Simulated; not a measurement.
# Au6Al, a composed functional: a self-consistent calculation at fixed positions

Program: an electronic-structure code (development build), plane waves with its own PAW datasets. The system is an isolated atom, molecule or cluster in a periodic box.

## Input

Lengths are in Å, energies in eV and positions fractional. Keys for the starting density, mixing and convergence are left out.

```yaml
crystal:
  lattice:
    - [11.879395, 0.0, 0.0]
    - [0.0, 12.415046, 0.0]
    - [0.0, 0.0, 11.680091]
  atoms:
    - { symbol: Au, position: [0.668571639, 0.483360912, 0.474793839], spin: 0.1429 }
    - { symbol: Au, position: [0.532009995, 0.534309717, 0.667348171], spin: 0.1429 }
    - { symbol: Au, position: [0.514201205, 0.659126477, 0.474662043], spin: 0.1429 }
    - { symbol: Au, position: [0.492011488, 0.340873523, 0.532080202], spin: 0.1429 }
    - { symbol: Au, position: [0.473708301, 0.4748895, 0.332651829], spin: 0.1429 }
    - { symbol: Au, position: [0.331428361, 0.518625948, 0.534363649], spin: 0.1429 }
    - { symbol: Al, position: [0.502220002, 0.506200522, 0.502555426], spin: 0.1429 }
kpoints:
  mp_grid: { grid: [1, 1, 1], shift: [0.0, 0.0, 0.0] }
magnetization:
  spin_polarized: true
scf:
  occupations: { method: fermi_dirac }
hamiltonian:
  pseudopotentials: { kind: paw }
  xc: { exchange: r2scan, correlation: pbe }
basis:
  ecutwfc: 500
```

## Result

- Free energy: -79494.0036 eV per cell, -11356.2862 eV per atom (its zero depends on the PAW datasets)
- Energy extrapolated to zero smearing: -79493.9218 eV per cell
- Valence electrons: 117
- k-points at the start of the run: 1
- Spin: collinear
- Total spin moment of the cell: about -0.9 μB

Electrons near each atom are the smooth valence density's integral over a sphere (radii in Å: Au 1.40, Al 1.40). The spheres may overlap, only waves up to 11 Å⁻¹ are summed, and the values aren't ionic charges. The spin moments are the program's own, from other spheres that don't overlap.

| Atom | Electrons | Spin moment, μB |
|---|---|---|
| Au 1 | 18.02 | -0.02 |
| Au 2 | 18.04 | -0.01 |
| Au 3 | 18.08 | -0.01 |
| Au 4 | 17.96 | -0.02 |
| Au 5 | 17.98 | -0.01 |
| Au 6 | 17.97 | -0.02 |
| Al 7 | 7.47 | 0.00 |

Long-wave Fourier components of the smooth valence density, as its integral over the cell times exp(-iG·r), in electrons:

| h k l | d, Å | Re | Im |
|---|---|---|---|
| 0 1 0 | 12.415 | -95.5 | 1.37 |
| 1 0 0 | 11.879 | -93.4 | 1.39 |
| 0 0 1 | 11.680 | -93.1 | 1.84 |
| 1 1 0 | 8.583 | 73.6 | -2.13 |
| 1 -1 0 | 8.583 | 73.4 | 0.12 |
| 0 1 1 | 8.507 | 72.4 | -2.17 |
| 0 1 -1 | 8.507 | 74.6 | 0.36 |
| 1 0 1 | 8.329 | 72.3 | -2.37 |
| 1 0 -1 | 8.329 | 71.1 | -0.02 |
| 1 1 1 | 6.917 | -54.1 | 2.14 |
| 1 1 -1 | 6.917 | -54.5 | 0.98 |
| 1 -1 1 | 6.917 | -54.0 | 0.85 |
| 1 -1 -1 | 6.917 | -51.9 | -0.57 |
| 0 2 0 | 6.207 | 52.2 | -2.38 |

This state isn't known to be the ground state.
